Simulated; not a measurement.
# Sc2Pt6SrFeO2, a composed functional: a self-consistent calculation at fixed positions

Program: an electronic-structure code (development build), plane waves with its own PAW datasets. The cell is a stack of two films. It was generated, and needn't be a real material.

## Input

Lengths are in Å, energies in eV and positions fractional. Keys for the starting density, mixing and convergence are left out.

```yaml
crystal:
  lattice:
    - [4.034725, -0.034496, -0.054744]
    - [-0.034496, 4.039978, -0.017433]
    - [-0.167358, -0.053295, 12.275589]
  atoms:
    - { symbol: Sc, position: [0.273604, 0.081113, 0.087022] }
    - { symbol: Sc, position: [0.275193, 0.087126, 0.399133] }
    - { symbol: Pt, position: [0.771749, 0.07582, 0.254406] }
    - { symbol: Pt, position: [0.774807, 0.082616, 0.573166] }
    - { symbol: Pt, position: [0.797186, 0.594125, 0.082166] }
    - { symbol: Pt, position: [0.763043, 0.583656, 0.393242] }
    - { symbol: Pt, position: [0.26449, 0.596636, 0.243836] }
    - { symbol: Pt, position: [0.243767, 0.581252, 0.564422] }
    - { symbol: Sr, position: [0.801583, 0.753364, 0.774557] }
    - { symbol: Fe, position: [0.29939, 0.244674, 0.910564] }
    - { symbol: O, position: [0.798555, 0.257683, 0.905464] }
    - { symbol: O, position: [0.279453, 0.756161, 0.907419] }
kpoints:
  mp_grid: { grid: [5, 5, 2], shift: [0.0, 0.0, 0.5] }
magnetization:
  spin_polarized: false
scf:
  occupations: { method: fermi_dirac, width: 0.0149 }
  lower_state_search: "off"
hamiltonian:
  pseudopotentials: { kind: paw }
  xc: { exchange: rpw86, correlation: lyp }
basis:
  ecutwfc: 420
```

## Result

- Free energy: -89076.8127 eV per cell, -7423.0677 eV per atom (its zero depends on the PAW datasets)
- Energy extrapolated to zero smearing: -89076.8060 eV per cell
- Valence electrons: 168
- k-points at the start of the run: 25
- Spin: not polarised

Electrons near each atom are the smooth valence density's integral over a sphere (radii in Å: Sc 1.40, Pt 1.40, Sr 1.40, Fe 1.40, O 0.95). The spheres may overlap, only waves up to 11 Å⁻¹ are summed, and the values aren't ionic charges.

| Atom | Electrons |
|---|---|
| Sc 1 | 9.84 |
| Sc 2 | 9.84 |
| Pt 3 | 17.18 |
| Pt 4 | 16.93 |
| Pt 5 | 16.94 |
| Pt 6 | 17.15 |
| Pt 7 | 17.17 |
| Pt 8 | 16.91 |
| Sr 9 | 8.13 |
| Fe 10 | 16.00 |
| O 11 | 5.61 |
| O 12 | 5.62 |

Long-wave Fourier components of the smooth valence density, as its integral over the cell times exp(-iG·r), in electrons:

| h k l | d, Å | Re | Im |
|---|---|---|---|
| 0 0 1 | 12.272 | -4.94 | -27.2 |
| 0 0 2 | 6.136 | 10.8 | 3.97 |
| 0 0 3 | 4.091 | -5.98 | 29.6 |
| 0 1 0 | 4.039 | -7.92 | 1.01 |
| 1 0 0 | 4.033 | 4.48 | 3.95 |
| 1 0 -1 | 3.863 | -8.58 | -9.17 |
| 0 1 -1 | 3.847 | -6.41 | -13.3 |
| 0 1 1 | 3.827 | 5.97 | -3.11 |
| 1 0 1 | 3.801 | 3.76 | -10.3 |
| 1 0 -2 | 3.413 | -7.70 | -1.51 |
| 0 1 -2 | 3.388 | -14.6 | -8.67 |
| 0 1 2 | 3.360 | 5.46 | -9.13 |
| 1 0 2 | 3.329 | 5.86 | -13.7 |
| 0 0 4 | 3.068 | -15.8 | -15.0 |

This state isn't known to be the ground state.
